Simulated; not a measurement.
# Cu2FeSnS4, r2SCAN +U: a self-consistent calculation at fixed positions

Program: an electronic-structure code (development build), plane waves with its own PAW datasets. The cell matches entry 9004745 of the Crystallography Open Database, at 0.962 times its volume per atom.

## Input

Lengths are in Å, energies in eV and positions fractional. Keys for the starting density, mixing and convergence are left out.

```yaml
crystal:
  lattice:
    - [-2.68945241, 2.68945241, 5.29352537]
    - [2.68945241, -2.68945241, 5.29352537]
    - [2.68945241, 2.68945241, -5.29352537]
  atoms:
    - { symbol: Cu, position: [0.75, 0.25, 0.5] }
    - { symbol: Cu, position: [0.25, 0.75, 0.5] }
    - { symbol: Fe, position: [0.0, 0.0, 0.0] }
    - { symbol: Sn, position: [0.5, 0.5, 0.0] }
    - { symbol: S, position: [0.62593, 0.62593, 0.51162] }
    - { symbol: S, position: [0.37407, 0.88569, 0.0] }
    - { symbol: S, position: [0.11431, 0.11431, 0.48838] }
    - { symbol: S, position: [0.88569, 0.37407, 0.0] }
kpoints:
  mp_grid: { grid: [4, 4, 5], shift: [0.5, 0.5, 0.5] }
magnetization:
  spin_polarized: true
scf:
  occupations: { method: fermi_dirac }
hamiltonian:
  pseudopotentials: { kind: paw }
  xc: r2scan
  hubbard:
    projectors: all-electron-ortho-atomic
    sites:
      - { species: Cu, l: d, u_eff: 1.66 }
      - { species: Fe, l: d, u_eff: 1.55 }
basis:
  ecutwfc: 500
```

## Result

- Free energy: -27413.1540 eV per cell, -3426.6443 eV per atom (its zero depends on the PAW datasets)
- Energy extrapolated to zero smearing: -27413.1534 eV per cell
- Valence electrons: 92
- k-points at the start of the run: 26
- Spin: collinear
- Total spin moment of the cell: about 4.0 μB

Electrons near each atom are the smooth valence density's integral over a sphere (radii in Å: Cu 1.40, Fe 1.40, Sn 1.40, S 1.32). The spheres may overlap, only waves up to 11 Å⁻¹ are summed, and the values aren't ionic charges. The spin moments are the program's own, from other spheres that don't overlap.

| Atom | Electrons | Spin moment, μB |
|---|---|---|
| Cu 1 | 18.84 | 0.05 |
| Cu 2 | 18.84 | 0.05 |
| Fe 3 | 15.53 | 3.31 |
| Sn 4 | 12.48 | 0.00 |
| S 5 | 5.55 | 0.05 |
| S 6 | 5.55 | 0.05 |
| S 7 | 5.55 | 0.05 |
| S 8 | 5.55 | 0.05 |

Long-wave Fourier components of the smooth valence density, as its integral over the cell times exp(-iG·r), in electrons:

| h k l | d, Å | Re | Im |
|---|---|---|---|
| 1 1 -1 | 5.293 | -10.4 | 0.00 |
| 0 1 0 | 4.795 | 3.31 | 0.00 |
| 0 1 -1 | 4.795 | 3.31 | 0.00 |
| 1 0 0 | 4.795 | 3.31 | 0.00 |
| 1 0 -1 | 4.795 | 3.31 | 0.00 |
| 0 0 1 | 3.804 | -9.73 | 0.00 |
| 1 -1 0 | 3.804 | -9.73 | 0.00 |
| 0 2 -1 | 3.089 | 49.4 | 11.1 |
| 1 1 0 | 3.089 | 49.4 | -11.1 |
| 1 1 -2 | 3.089 | 49.4 | -11.1 |
| 2 0 -1 | 3.089 | 49.4 | 11.1 |
| 1 2 -2 | 2.951 | 2.98 | 0.00 |
| 1 2 -1 | 2.951 | 2.98 | 0.00 |
| 2 1 -2 | 2.951 | 2.98 | 0.00 |

This state isn't known to be the ground state.
